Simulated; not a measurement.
# Zn2CuAs2O8P, a composed functional: a self-consistent calculation at fixed positions

Program: an electronic-structure code (development build), plane waves with its own PAW datasets. The cell is a crystal's, with a point defect. It was generated, and needn't be a real material.

## Input

Lengths are in Å, energies in eV and positions fractional. Keys for the starting density, mixing and convergence are left out.

```yaml
crystal:
  lattice:
    - [5.251412, -0.112962, -0.046166]
    - [0.336354, 6.913056, 0.017621]
    - [-2.094866, -1.752004, 4.82707]
  atoms:
    - { symbol: Zn, position: [0.247684, 0.18654, 0.743546] }
    - { symbol: Zn, position: [0.771512, 0.825402, 0.266933] }
    - { symbol: Cu, position: [0.516557, 0.49459, 0.483345] }
    - { symbol: As, position: [0.854397, 0.271834, 0.117123] }
    - { symbol: As, position: [0.135159, 0.715189, 0.87226] }
    - { symbol: O, position: [0.188519, 0.356518, 0.165283] }
    - { symbol: O, position: [0.810633, 0.669538, 0.865728] }
    - { symbol: O, position: [0.899683, 0.089758, 0.342258] }
    - { symbol: O, position: [0.084242, 0.873942, 0.648826] }
    - { symbol: O, position: [0.647344, 0.154906, 0.798803] }
    - { symbol: O, position: [0.331875, 0.84235, 0.180188] }
    - { symbol: O, position: [0.716538, 0.510494, 0.286443] }
    - { symbol: O, position: [0.298744, 0.499345, 0.707537] }
    - { symbol: P, position: [0.443236, 0.112984, 0.145835] }
kpoints:
  mp_grid: { grid: [4, 3, 4], shift: [0.0, 0.0, 0.0] }
magnetization:
  spin_polarized: false
scf:
  occupations: { method: fermi_dirac }
  lower_state_search: "off"
hamiltonian:
  pseudopotentials: { kind: paw }
  xc: { exchange: r2scan, correlation: pbe }
basis:
  ecutwfc: 500
```

## Result

- Free energy: -28305.1449 eV per cell, -2021.7961 eV per atom (its zero depends on the PAW datasets)
- Energy extrapolated to zero smearing: -28305.0642 eV per cell
- Valence electrons: 126
- k-points at the start of the run: 26
- Spin: not polarised

Electrons near each atom are the smooth valence density's integral over a sphere (radii in Å: Zn 1.40, Cu 1.40, As 1.40, O 0.95, P 1.39). The spheres may overlap, only waves up to 11 Å⁻¹ are summed, and the values aren't ionic charges.

| Atom | Electrons |
|---|---|
| Zn 1 | 11.29 |
| Zn 2 | 11.54 |
| Cu 3 | 19.20 |
| As 4 | 15.78 |
| As 5 | 16.26 |
| O 6 | 5.77 |
| O 7 | 5.76 |
| O 8 | 5.70 |
| O 9 | 5.70 |
| O 10 | 5.86 |
| O 11 | 5.94 |
| O 12 | 5.72 |
| O 13 | 5.69 |
| P 14 | 4.57 |

Long-wave Fourier components of the smooth valence density, as its integral over the cell times exp(-iG·r), in electrons:

| h k l | d, Å | Re | Im |
|---|---|---|---|
| 0 1 0 | 6.488 | -12.8 | -1.81 |
| 1 0 0 | 4.831 | 1.60 | 1.37 |
| 0 0 1 | 4.814 | 2.61 | -4.06 |
| 0 1 -1 | 4.732 | 15.2 | -0.09 |
| 1 0 -1 | 4.372 | -9.00 | -4.20 |
| 1 -1 0 | 4.103 | 14.1 | -5.49 |
| 1 1 -1 | 4.048 | 3.28 | 1.18 |
| 1 1 0 | 3.681 | 17.7 | 5.09 |
| 0 1 1 | 3.349 | 6.82 | -1.14 |
| 1 -1 -1 | 3.313 | -48.4 | 2.50 |
| 0 2 -1 | 3.267 | -58.3 | 1.48 |
| 0 2 0 | 3.244 | -10.9 | -1.38 |
| 1 -1 1 | 2.962 | -14.7 | -0.92 |
| 1 2 -1 | 2.921 | 14.7 | -1.64 |

This state isn't known to be the ground state.
